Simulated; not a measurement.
# Cu2Ru2S6Y2, r2SCAN: a self-consistent calculation at fixed positions

Program: an electronic-structure code (development build), plane waves with its own PAW datasets. The cell is a known structure type with other elements put in, then strained and with its atoms displaced. It was generated, and needn't be a real material.

## Input

Lengths are in Å, energies in eV and positions fractional. Keys for the starting density, mixing and convergence are left out.

```yaml
crystal:
  lattice:
    - [3.881518, -0.00294, 0.009346]
    - [1.945672, -6.463163, 0.003387]
    - [-0.023969, -0.001974, -9.900036]
  atoms:
    - { symbol: Cu, position: [0.474115, 0.063797, 0.754399] }
    - { symbol: Cu, position: [0.52655, 0.925855, 0.248675] }
    - { symbol: Ru, position: [0.751927, 0.515117, 0.745384] }
    - { symbol: Ru, position: [0.230309, 0.505262, 0.253018] }
    - { symbol: S, position: [0.354695, 0.267723, 0.94162] }
    - { symbol: S, position: [0.633257, 0.732605, 0.441188] }
    - { symbol: S, position: [0.625213, 0.734126, 0.054634] }
    - { symbol: S, position: [0.354447, 0.273953, 0.560422] }
    - { symbol: "Y", position: [0.004018, 0.99661, 0.999432] }
    - { symbol: "Y", position: [0.980284, 0.007861, 0.500349] }
    - { symbol: S, position: [0.066384, 0.858269, 0.756705] }
    - { symbol: S, position: [0.937094, 0.131701, 0.257649] }
kpoints:
  mp_grid: { grid: [5, 3, 2], shift: [0.0, 0.5, 0.0] }
magnetization:
  spin_polarized: false
scf:
  occupations: { method: fermi_dirac }
  lower_state_search: "off"
hamiltonian:
  pseudopotentials: { kind: paw }
  xc: r2scan
basis:
  ecutwfc: 500
```

## Result

- Free energy: -38201.7880 eV per cell, -3183.4823 eV per atom (its zero depends on the PAW datasets)
- Energy extrapolated to zero smearing: -38201.5134 eV per cell
- Valence electrons: 128
- k-points at the start of the run: 16
- Spin: not polarised

Electrons near each atom are the smooth valence density's integral over a sphere (radii in Å: Cu 1.40, Ru 1.40, S 1.32, Y 1.40). The spheres may overlap, only waves up to 11 Å⁻¹ are summed, and the values aren't ionic charges.

| Atom | Electrons |
|---|---|
| Cu 1 | 18.78 |
| Cu 2 | 18.82 |
| Ru 3 | 14.39 |
| Ru 4 | 14.37 |
| S 5 | 5.35 |
| S 6 | 5.34 |
| S 7 | 5.37 |
| S 8 | 5.34 |
| Y 9 | 9.03 |
| Y 10 | 9.00 |
| S 11 | 5.47 |
| S 12 | 5.47 |

Long-wave Fourier components of the smooth valence density, as its integral over the cell times exp(-iG·r), in electrons:

| h k l | d, Å | Re | Im |
|---|---|---|---|
| 0 0 1 | 9.900 | 0.00 | 0.22 |
| 0 1 0 | 6.462 | 26.2 | 2.83 |
| 0 1 1 | 5.412 | 14.7 | 0.97 |
| 0 1 -1 | 5.410 | -11.9 | 0.52 |
| 0 0 2 | 4.950 | -39.5 | 1.34 |
| 0 1 2 | 3.930 | 1.77 | -1.26 |
| 0 1 -2 | 3.929 | 1.06 | -3.98 |
| 1 1 0 | 3.719 | -23.0 | -0.67 |
| 1 0 0 | 3.716 | -19.4 | 0.24 |
| 1 1 -1 | 3.487 | -7.48 | 0.30 |
| 1 0 -1 | 3.484 | 9.61 | -0.19 |
| 1 1 1 | 3.476 | 6.45 | -1.03 |
| 1 0 1 | 3.474 | -11.0 | -2.40 |
| 0 0 3 | 3.300 | 0.27 | 0.35 |

This state isn't known to be the ground state.
